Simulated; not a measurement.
# Al2N6Ti8, LDA: a self-consistent calculation at fixed positions

Program: an electronic-structure code (development build), plane waves with its own PAW datasets. The cell is a known structure type with other elements put in, then strained and with its atoms displaced. It was generated, and needn't be a real material.

## Input

Lengths are in Å, energies in eV and positions fractional. Keys for the starting density, mixing and convergence are left out.

```yaml
crystal:
  lattice:
    - [1.519025, 2.651606, 0.016847]
    - [-1.51232, 2.647735, 0.007353]
    - [0.074258, 0.109291, 23.702973]
  atoms:
    - { symbol: Al, position: [0.331553, 0.29918, 0.243826] }
    - { symbol: Al, position: [0.690079, 0.673072, 0.743925] }
    - { symbol: "N", position: [0.965348, 0.050159, 0.995302] }
    - { symbol: "N", position: [0.990697, 0.942303, 0.506521] }
    - { symbol: Ti, position: [0.008374, 0.990851, 0.147918], spin: 1.0 }
    - { symbol: Ti, position: [0.022771, 0.012661, 0.647133], spin: 1.0 }
    - { symbol: Ti, position: [0.013658, 0.906286, 0.347584], spin: 1.0 }
    - { symbol: Ti, position: [0.95881, 0.024664, 0.851576], spin: 1.0 }
    - { symbol: Ti, position: [0.255292, 0.333775, 0.04753], spin: 1.0 }
    - { symbol: Ti, position: [0.696352, 0.645582, 0.563072], spin: 1.0 }
    - { symbol: Ti, position: [0.234654, 0.37556, 0.445563], spin: 1.0 }
    - { symbol: Ti, position: [0.587788, 0.729839, 0.94728], spin: 1.0 }
    - { symbol: "N", position: [0.614691, 0.648054, 0.105204] }
    - { symbol: "N", position: [0.386101, 0.311815, 0.611343] }
    - { symbol: "N", position: [0.642048, 0.707227, 0.395882] }
    - { symbol: "N", position: [0.330231, 0.302732, 0.888615] }
kpoints:
  mp_grid: { grid: [7, 7, 1], shift: [0.0, 0.0, 0.5] }
magnetization:
  spin_polarized: true
scf:
  occupations: { method: fermi_dirac }
hamiltonian:
  pseudopotentials: { kind: paw }
  xc: lda
basis:
  ecutwfc: 420
```

## Result

- Free energy: -22894.8334 eV per cell, -1430.9271 eV per atom (its zero depends on the PAW datasets)
- Energy extrapolated to zero smearing: -22894.7241 eV per cell
- Valence electrons: 132
- k-points at the start of the run: 25
- Spin: collinear, with every site's spin moment under 0.01 μB

Electrons near each atom are the smooth valence density's integral over a sphere (radii in Å: Al 1.40, N 1.02, Ti 1.40). The spheres may overlap, only waves up to 11 Å⁻¹ are summed, and the values aren't ionic charges.

| Atom | Electrons |
|---|---|
| Al 1 | 2.03 |
| Al 2 | 1.99 |
| N 3 | 5.03 |
| N 4 | 4.84 |
| Ti 5 | 11.56 |
| Ti 6 | 11.92 |
| Ti 7 | 11.39 |
| Ti 8 | 11.71 |
| Ti 9 | 11.48 |
| Ti 10 | 11.66 |
| Ti 11 | 11.46 |
| Ti 12 | 11.64 |
| N 13 | 5.02 |
| N 14 | 5.21 |
| N 15 | 5.06 |
| N 16 | 5.10 |

Long-wave Fourier components of the smooth valence density, as its integral over the cell times exp(-iG·r), in electrons:

| h k l | d, Å | Re | Im |
|---|---|---|---|
| 0 0 1 | 23.702 | 0.61 | 1.44 |
| 0 0 2 | 11.851 | 30.4 | -1.13 |
| 0 0 3 | 7.901 | 3.18 | 2.87 |
| 0 0 4 | 5.926 | -29.3 | -0.51 |
| 0 0 5 | 4.740 | 4.17 | -0.92 |
| 0 0 6 | 3.950 | 7.87 | 2.00 |
| 0 0 7 | 3.386 | 4.53 | -3.32 |
| 0 0 8 | 2.963 | 0.84 | 2.10 |
| 1 1 0 | 2.650 | 8.74 | -0.82 |
| 1 1 1 | 2.636 | 4.88 | -3.22 |
| 1 0 0 | 2.634 | 16.3 | -3.07 |
| 0 0 9 | 2.634 | 1.17 | 0.28 |
| 1 1 -1 | 2.631 | -1.90 | -5.18 |
| 0 1 0 | 2.628 | 13.0 | 3.70 |

This state isn't known to be the ground state.
